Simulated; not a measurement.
# H6Sr2Dy2, r2SCAN +U: a self-consistent calculation at fixed positions

Program: an electronic-structure code (development build), plane waves with its own PAW datasets. The cell is a known structure type with other elements put in, at an estimated volume. It was generated, and needn't be a real material.

## Input

Lengths are in Å, energies in eV and positions fractional. Keys for the starting density, mixing and convergence are left out.

```yaml
crystal:
  lattice:
    - [4.09586012, 4.09586012, 0.0]
    - [4.09586012, -4.09586012, 0.0]
    - [0.0, 0.0, 4.09586012]
  atoms:
    - { symbol: H, position: [0.25, 0.25, 0.0] }
    - { symbol: H, position: [0.75, 0.75, 0.0] }
    - { symbol: H, position: [0.25, 0.75, 0.0] }
    - { symbol: H, position: [0.75, 0.25, 0.0] }
    - { symbol: H, position: [0.0, 0.0, 0.5] }
    - { symbol: H, position: [0.5, 0.5, 0.5] }
    - { symbol: Sr, position: [0.0, 0.0, 0.0] }
    - { symbol: Sr, position: [0.5, 0.5, 0.0] }
    - { symbol: Dy, position: [0.0, 0.5, 0.5] }
    - { symbol: Dy, position: [0.5, 0.0, 0.5] }
kpoints:
  mp_grid: { grid: [3, 3, 5], shift: [0.5, 0.5, 0.0] }
magnetization:
  spin_polarized: true
scf:
  occupations: { method: methfessel_paxton, width: 0.2268 }
hamiltonian:
  pseudopotentials: { kind: paw }
  xc: r2scan
  hubbard:
    projectors: all-electron-ortho-atomic
    sites: [{ species: Dy, l: f, u: 5.45, j: 0.9 }]
basis:
  ecutwfc: 500
```

## Result

- Free energy: -28443.5102 eV per cell, -2844.3510 eV per atom (its zero depends on the PAW datasets)
- Energy extrapolated to zero smearing: -28443.5130 eV per cell
- Valence electrons: 66
- k-points at the start of the run: 23 (the crystal's symmetry wasn't imposed)
- Spin: collinear
- Total spin moment of the cell: about 8.1 μB

Electrons near each atom are the smooth valence density's integral over a sphere (radii in Å: H 0.66, Sr 1.40, Dy 1.40). The spheres may overlap, only waves up to 11 Å⁻¹ are summed, and the values aren't ionic charges. The spin moments are the program's own, from other spheres that don't overlap.

| Atom | Electrons | Spin moment, μB |
|---|---|---|
| H 1 | 0.70 | -0.01 |
| H 2 | 0.70 | -0.01 |
| H 3 | 0.70 | -0.01 |
| H 4 | 0.70 | -0.01 |
| H 5 | 0.70 | -0.01 |
| H 6 | 0.70 | -0.01 |
| Sr 7 | 8.45 | 0.00 |
| Sr 8 | 8.45 | 0.00 |
| Dy 9 | 17.89 | 4.01 |
| Dy 10 | 17.89 | 4.01 |

Long-wave Fourier components of the smooth valence density, as its integral over the cell times exp(-iG·r), in electrons:

| h k l | d, Å | Re | Im |
|---|---|---|---|
| 0 0 1 | 4.096 | -15.9 | 0.00 |
| 1 1 0 | 4.096 | -15.8 | 0.00 |
| 1 -1 0 | 4.096 | -15.8 | 0.00 |
| 0 2 0 | 2.896 | 32.4 | 0.00 |
| 1 1 1 | 2.896 | 32.4 | 0.00 |
| 1 1 -1 | 2.896 | 32.4 | 0.00 |
| 1 -1 1 | 2.896 | 32.4 | 0.00 |
| 1 -1 -1 | 2.896 | 32.4 | 0.00 |
| 2 0 0 | 2.896 | 32.3 | 0.00 |
| 0 2 1 | 2.365 | -18.4 | 0.00 |
| 0 2 -1 | 2.365 | -18.4 | 0.00 |
| 2 0 1 | 2.365 | -18.4 | 0.00 |
| 2 0 -1 | 2.365 | -18.4 | 0.00 |
| 0 0 2 | 2.048 | 26.6 | 0.00 |

This state isn't known to be the ground state. An open f shell has many self-consistent states, and a run often ends in a higher one.
